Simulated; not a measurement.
# TlS2Cr, a composed functional: a self-consistent calculation at fixed positions

Program: an electronic-structure code (development build), plane waves with its own PAW datasets. The cell matches entry 1530653 of the Crystallography Open Database, at 0.996 times its volume per atom.

## Input

Lengths are in Å, energies in eV and positions fractional. Keys for the starting density, mixing and convergence are left out.

```yaml
crystal:
  lattice:
    - [1.76666955, 1.01998452, 7.2970443]
    - [-1.76666955, 1.01998452, 7.2970443]
    - [0.0, -2.03997902, 7.2970443]
  atoms:
    - { symbol: Tl, position: [0.1667, 0.1667, 0.1667], spin: 0.0 }
    - { symbol: S, position: [0.39, 0.39, 0.39], spin: 0.0 }
    - { symbol: Cr, position: [0.0, 0.0, 0.0], spin: 3.0 }
    - { symbol: S, position: [0.61, 0.61, 0.61], spin: 0.0 }
kpoints:
  mp_grid: { grid: [4, 4, 4], shift: [0, 0, 0] }
magnetization:
  spin_polarized: true
scf:
  occupations: { method: gaussian, width: 0.0479 }
hamiltonian:
  pseudopotentials: { kind: paw }
  xc:
    exchange: pbe
    correlation: pbe
    exx: { coeff: 0.343, omega: 0.284 }
basis:
  ecutwfc: 420
```

## Result

The hybrid ran on the mesh above. Its free energy and density were then corrected to a 6×6×6 mesh, by adding the change that a PBE run showed between the two meshes.

- Free energy: -16634.1420 eV per cell, -4158.5355 eV per atom (its zero depends on the PAW datasets)
- Valence electrons: 39
- k-points at the start of the run: 13
- Spin: collinear
- Total spin moment of the cell: about 3.0 μB

Electrons near each atom are the smooth valence density's integral over a sphere (radii in Å: Tl 1.40, S 1.32, Cr 1.40). The spheres may overlap, only waves up to 11 Å⁻¹ are summed, and the values aren't ionic charges. The spin moments are the program's own, from other spheres that don't overlap.

| Atom | Electrons | Spin moment, μB |
|---|---|---|
| Tl 1 | 11.18 | 0.00 |
| S 2 | 5.49 | -0.09 |
| Cr 3 | 13.44 | 2.86 |
| S 4 | 5.49 | -0.08 |

Long-wave Fourier components of the smooth valence density, as its integral over the cell times exp(-iG·r), in electrons:

| h k l | d, Å | Re | Im |
|---|---|---|---|
| 1 1 1 | 7.297 | 6.54 | 0.01 |
| 2 2 2 | 3.648 | 14.8 | -0.01 |
| 0 1 0 | 3.030 | 8.67 | -6.09 |
| 1 0 0 | 3.030 | 8.67 | -6.09 |
| 0 0 1 | 3.030 | 8.67 | -6.09 |
| 0 1 1 | 2.947 | 6.79 | -5.91 |
| 1 0 1 | 2.947 | 6.79 | -5.91 |
| 1 1 0 | 2.947 | 6.79 | -5.91 |
| 1 2 1 | 2.671 | 1.62 | 5.28 |
| 1 1 2 | 2.671 | 1.62 | 5.28 |
| 2 1 1 | 2.671 | 1.62 | 5.28 |
| 1 2 2 | 2.508 | 14.4 | 4.86 |
| 2 1 2 | 2.508 | 14.4 | 4.86 |
| 2 2 1 | 2.508 | 14.4 | 4.86 |

This state isn't known to be the ground state.
